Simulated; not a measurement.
# Cu2O2, PBE +U: a self-consistent calculation at fixed positions

Program: an electronic-structure code (development build), plane waves with its own PAW datasets. The cell is a known structure type with other elements put in, at an estimated volume. It was generated, and needn't be a real material.

## Input

Lengths are in Å, energies in eV and positions fractional. Keys for the starting density, mixing and convergence are left out.

```yaml
crystal:
  lattice:
    - [4.30273916, 2.15136958, 2.15136958]
    - [2.15136958, 4.30273916, 2.15136958]
    - [2.15136958, 2.15136958, 4.30273916]
  atoms:
    - { symbol: Cu, position: [0.0, 0.0, 0.0], spin: -1.9 }
    - { symbol: Cu, position: [0.5, 0.5, 0.5], spin: -1.9 }
    - { symbol: O, position: [0.25, 0.25, 0.25] }
    - { symbol: O, position: [0.75, 0.75, 0.75] }
kpoints:
  mp_grid: { grid: [7, 7, 7], shift: [0.5, 0.5, 0.5] }
magnetization:
  spin_polarized: true
scf:
  occupations: { method: fermi_dirac, width: 0.0106 }
hamiltonian:
  pseudopotentials: { kind: paw }
  xc: pbe
  hubbard:
    projectors: all-electron-ortho-atomic
    sites: [{ species: Cu, l: d, u_eff: 1.72 }]
basis:
  ecutwfc: 420
```

## Result

- Free energy: -14381.0006 eV per cell, -3595.2502 eV per atom (its zero depends on the PAW datasets)
- Energy extrapolated to zero smearing: -14381.0001 eV per cell
- Valence electrons: 50
- k-points at the start of the run: 44
- Spin: collinear
- Total spin moment of the cell: about -1.2 μB

Electrons near each atom are the smooth valence density's integral over a sphere (radii in Å: Cu 1.40, O 0.95). The spheres may overlap, only waves up to 11 Å⁻¹ are summed, and the values aren't ionic charges. The spin moments are the program's own, from other spheres that don't overlap.

| Atom | Electrons | Spin moment, μB |
|---|---|---|
| Cu 1 | 18.60 | -0.35 |
| Cu 2 | 18.60 | -0.35 |
| O 3 | 5.63 | -0.23 |
| O 4 | 5.63 | -0.23 |

Long-wave Fourier components of the smooth valence density, as its integral over the cell times exp(-iG·r), in electrons:

| h k l | d, Å | Re | Im |
|---|---|---|---|
| 2 2 2 | 2.484 | 18.7 | 0.00 |
| 0 1 1 | 2.484 | 18.7 | 0.00 |
| 1 0 1 | 2.484 | 18.7 | 0.00 |
| 1 1 0 | 2.484 | 18.7 | 0.00 |
| 1 1 2 | 2.151 | 30.6 | 0.00 |
| 1 2 1 | 2.151 | 30.6 | 0.00 |
| 2 1 1 | 2.151 | 30.6 | 0.00 |
| 3 2 3 | 1.521 | 21.2 | 0.00 |
| 3 3 2 | 1.521 | 21.2 | 0.00 |
| 2 3 3 | 1.521 | 21.2 | 0.00 |
| 0 1 -1 | 1.521 | 21.2 | 0.00 |
| 1 0 -1 | 1.521 | 21.2 | 0.00 |
| 1 -1 0 | 1.521 | 21.2 | 0.00 |
| 3 4 3 | 1.297 | 11.8 | 0.00 |

This state isn't known to be the ground state.
